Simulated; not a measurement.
# Cu4S8Y4, a composed functional: a self-consistent calculation at fixed positions

Program: an electronic-structure code (development build), plane waves with its own PAW datasets. The cell is disordered. It was generated, and needn't be a real material.

## Input

Lengths are in Å, energies in eV and positions fractional. Keys for the starting density, mixing and convergence are left out.

```yaml
crystal:
  lattice:
    - [7.138055, 0.376763, 1.391736]
    - [2.990633, 6.908495, -0.669652]
    - [-1.225208, 0.718497, 7.203209]
  atoms:
    - { symbol: Cu, position: [0.20367, 0.900503, 0.133836] }
    - { symbol: Cu, position: [0.28771, 0.391023, 0.119724] }
    - { symbol: Cu, position: [0.184721, 0.199374, 0.386358] }
    - { symbol: Cu, position: [0.814653, 0.505883, 0.490199] }
    - { symbol: S, position: [0.719381, 0.488435, 0.095426] }
    - { symbol: S, position: [0.848122, 0.203573, 0.273123] }
    - { symbol: S, position: [0.842963, 0.311683, 0.797737] }
    - { symbol: S, position: [0.662796, 0.191842, 0.006223] }
    - { symbol: "Y", position: [0.088088, 0.740049, 0.485613] }
    - { symbol: "Y", position: [0.516372, 0.309314, 0.565554] }
    - { symbol: "Y", position: [0.619601, 0.870984, 0.777741] }
    - { symbol: "Y", position: [0.625125, 0.886366, 0.2688] }
    - { symbol: S, position: [0.968343, 0.657568, 0.998828] }
    - { symbol: S, position: [0.096576, 0.432078, 0.726529] }
    - { symbol: S, position: [0.977188, 0.95031, 0.857769] }
    - { symbol: S, position: [0.187692, 0.082092, 0.710415] }
kpoints:
  mp_grid: { grid: [3, 3, 3], shift: [0.0, 0.0, 0.0] }
magnetization:
  spin_polarized: false
scf:
  occupations: { method: fermi_dirac }
  lower_state_search: "off"
hamiltonian:
  pseudopotentials: { kind: paw }
  xc: { exchange: r2scan, correlation: pbesol }
basis:
  ecutwfc: 500
```

## Result

- Free energy: -49275.0561 eV per cell, -3079.6910 eV per atom (its zero depends on the PAW datasets)
- Energy extrapolated to zero smearing: -49274.8990 eV per cell
- Valence electrons: 168
- k-points at the start of the run: 14
- Spin: not polarised

Electrons near each atom are the smooth valence density's integral over a sphere (radii in Å: Cu 1.40, S 1.32, Y 1.40). The spheres may overlap, only waves up to 11 Å⁻¹ are summed, and the values aren't ionic charges.

| Atom | Electrons |
|---|---|
| Cu 1 | 18.14 |
| Cu 2 | 18.07 |
| Cu 3 | 18.25 |
| Cu 4 | 18.30 |
| S 5 | 5.20 |
| S 6 | 5.30 |
| S 7 | 5.35 |
| S 8 | 5.39 |
| Y 9 | 8.66 |
| Y 10 | 8.72 |
| Y 11 | 8.70 |
| Y 12 | 8.71 |
| S 13 | 5.27 |
| S 14 | 5.34 |
| S 15 | 5.37 |
| S 16 | 5.34 |

Long-wave Fourier components of the smooth valence density, as its integral over the cell times exp(-iG·r), in electrons:

| h k l | d, Å | Re | Im |
|---|---|---|---|
| 0 0 1 | 7.313 | -7.07 | -25.1 |
| 0 1 0 | 6.841 | -4.18 | -17.6 |
| 1 0 0 | 6.602 | 19.0 | -13.9 |
| 1 1 0 | 6.242 | -16.7 | -11.8 |
| 0 1 -1 | 5.218 | 18.3 | 12.9 |
| 1 0 1 | 5.057 | -32.6 | -13.2 |
| 0 1 1 | 4.801 | 7.65 | 7.26 |
| 1 1 -1 | 4.791 | 22.3 | 18.5 |
| 1 0 -1 | 4.758 | 16.7 | -12.3 |
| 1 1 1 | 4.706 | 11.9 | 19.9 |
| 1 -1 0 | 3.986 | 9.50 | -21.6 |
| 1 2 0 | 3.750 | 14.8 | -1.00 |
| 0 0 2 | 3.657 | 10.6 | -13.7 |
| 1 -1 1 | 3.633 | -4.42 | 3.33 |

This state isn't known to be the ground state.
